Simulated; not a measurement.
# Be2Ce4O8, PBE: a self-consistent calculation at fixed positions

Program: an electronic-structure code (development build), plane waves with its own PAW datasets. The cell is a known structure type with other elements put in, at an estimated volume. It was generated, and needn't be a real material.

## Input

Lengths are in Å, energies in eV and positions fractional. Keys for the starting density, mixing and convergence are left out.

```yaml
crystal:
  lattice:
    - [0.0, 4.917801, 4.917801]
    - [4.917801, 0.0, 4.917801]
    - [4.917801, 4.917801, 0.0]
  atoms:
    - { symbol: Be, position: [0.125, 0.125, 0.125] }
    - { symbol: Be, position: [0.875, 0.875, 0.875] }
    - { symbol: Ce, position: [0.5, 0.5, 0.5] }
    - { symbol: Ce, position: [0.0, 0.5, 0.5] }
    - { symbol: Ce, position: [0.5, 0.5, 0.0] }
    - { symbol: Ce, position: [0.5, 0.0, 0.5] }
    - { symbol: O, position: [0.2611, 0.2611, 0.2611] }
    - { symbol: O, position: [0.2833, 0.7389, 0.7389] }
    - { symbol: O, position: [0.2611, 0.2611, 0.7167] }
    - { symbol: O, position: [0.7389, 0.2833, 0.7389] }
    - { symbol: O, position: [0.7167, 0.2611, 0.2611] }
    - { symbol: O, position: [0.7389, 0.7389, 0.7389] }
    - { symbol: O, position: [0.2611, 0.7167, 0.2611] }
    - { symbol: O, position: [0.7389, 0.7389, 0.2833] }
kpoints:
  mp_grid: { grid: [3, 3, 3], shift: [0.0, 0.0, 0.0] }
magnetization:
  spin_polarized: false
scf:
  occupations: { method: fermi_dirac }
  lower_state_search: "off"
hamiltonian:
  pseudopotentials: { kind: paw }
  xc: pbe
basis:
  ecutwfc: 420
```

## Result

- Free energy: -31040.0459 eV per cell, -2217.1461 eV per atom (its zero depends on the PAW datasets)
- Energy extrapolated to zero smearing: -31039.6534 eV per cell
- Valence electrons: 100
- k-points at the start of the run: 4
- Spin: not polarised

Electrons near each atom are the smooth valence density's integral over a sphere (radii in Å: Be 1.31, Ce 1.40, O 0.95). The spheres may overlap, only waves up to 11 Å⁻¹ are summed, and the values aren't ionic charges.

| Atom | Electrons |
|---|---|
| Be 1 | 0.98 |
| Be 2 | 0.98 |
| Ce 3 | 9.50 |
| Ce 4 | 9.50 |
| Ce 5 | 9.50 |
| Ce 6 | 9.50 |
| O 7 | 5.63 |
| O 8 | 5.63 |
| O 9 | 5.63 |
| O 10 | 5.63 |
| O 11 | 5.63 |
| O 12 | 5.63 |
| O 13 | 5.63 |
| O 14 | 5.63 |

Long-wave Fourier components of the smooth valence density, as its integral over the cell times exp(-iG·r), in electrons:

| h k l | d, Å | Re | Im |
|---|---|---|---|
| 0 0 1 | 5.679 | -20.7 | 0.00 |
| 0 1 0 | 5.679 | -20.7 | 0.00 |
| 1 0 0 | 5.679 | -20.7 | 0.00 |
| 1 1 1 | 5.679 | 20.7 | 0.00 |
| 1 2 1 | 3.477 | -1.93 | 0.00 |
| 2 1 1 | 3.477 | -1.93 | 0.00 |
| 0 1 -1 | 3.477 | 1.93 | 0.00 |
| 1 0 -1 | 3.477 | 1.93 | 0.00 |
| 1 1 2 | 3.477 | -1.93 | 0.00 |
| 1 -1 0 | 3.477 | 1.93 | 0.00 |
| 0 1 2 | 2.966 | -8.15 | 0.00 |
| 0 2 1 | 2.966 | -8.15 | 0.00 |
| 1 0 2 | 2.966 | -8.15 | 0.00 |
| 1 1 -1 | 2.966 | 8.15 | 0.00 |

This state isn't known to be the ground state.
